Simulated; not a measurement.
# WRbBr6, a composed functional: a self-consistent calculation at fixed positions

Program: an electronic-structure code (development build), plane waves with its own PAW datasets. The cell is a crystal's, with a point defect. It was generated, and needn't be a real material.

## Input

Lengths are in Å, energies in eV and positions fractional. Keys for the starting density, mixing and convergence are left out.

```yaml
crystal:
  lattice:
    - [0.002114, 5.152261, 5.187028]
    - [5.115477, -0.005737, 5.194879]
    - [4.97546, 5.020094, 0.134281]
  atoms:
    - { symbol: W, position: [0.977173, 0.963581, 0.024215] }
    - { symbol: Rb, position: [0.278506, 0.280101, 0.250875] }
    - { symbol: Br, position: [0.257976, 0.771795, 0.6922] }
    - { symbol: Br, position: [0.74855, 0.272218, 0.762181] }
    - { symbol: Br, position: [0.772378, 0.236425, 0.252804] }
    - { symbol: Br, position: [0.214767, 0.751261, 0.230017] }
    - { symbol: Br, position: [0.743173, 0.779596, 0.255876] }
    - { symbol: Br, position: [0.226717, 0.22503, 0.791792] }
kpoints:
  mp_grid: { grid: [3, 3, 3], shift: [0.5, 0.5, 0.0] }
magnetization:
  spin_polarized: false
scf:
  occupations: { method: gaussian, width: 0.1504 }
  lower_state_search: "off"
hamiltonian:
  pseudopotentials: { kind: paw }
  xc: { exchange: rpbe, correlation: lda }
basis:
  ecutwfc: 420
```

## Result

- Free energy: -30779.5125 eV per cell, -3847.4391 eV per atom (its zero depends on the PAW datasets)
- Energy extrapolated to zero smearing: -30779.4663 eV per cell
- Valence electrons: 65
- k-points at the start of the run: 14
- Spin: not polarised

Electrons near each atom are the smooth valence density's integral over a sphere (radii in Å: W 1.40, Rb 1.40, Br 1.40). The spheres may overlap, only waves up to 11 Å⁻¹ are summed, and the values aren't ionic charges.

| Atom | Electrons |
|---|---|
| W 1 | 12.65 |
| Rb 2 | 7.48 |
| Br 3 | 6.10 |
| Br 4 | 6.16 |
| Br 5 | 6.15 |
| Br 6 | 6.33 |
| Br 7 | 6.43 |
| Br 8 | 6.17 |

Long-wave Fourier components of the smooth valence density, as its integral over the cell times exp(-iG·r), in electrons:

| h k l | d, Å | Re | Im |
|---|---|---|---|
| 0 1 0 | 5.931 | 12.3 | -4.56 |
| 1 1 1 | 5.920 | 16.6 | 8.83 |
| 1 0 0 | 5.918 | 12.4 | -5.19 |
| 0 0 1 | 5.716 | 11.4 | -8.77 |
| 1 1 0 | 5.121 | 14.4 | 4.68 |
| 1 0 1 | 5.086 | 14.6 | -0.10 |
| 0 1 1 | 5.042 | 14.1 | -1.58 |
| 2 1 1 | 3.655 | 5.45 | -1.43 |
| 1 2 1 | 3.645 | 4.25 | 1.43 |
| 1 -1 0 | 3.631 | 6.11 | -0.81 |
| 0 1 -1 | 3.564 | 5.25 | 0.66 |
| 1 0 -1 | 3.543 | 6.13 | 2.57 |
| 1 1 2 | 3.532 | 6.52 | -5.15 |
| 2 2 1 | 3.120 | 3.56 | 1.44 |

This state isn't known to be the ground state.
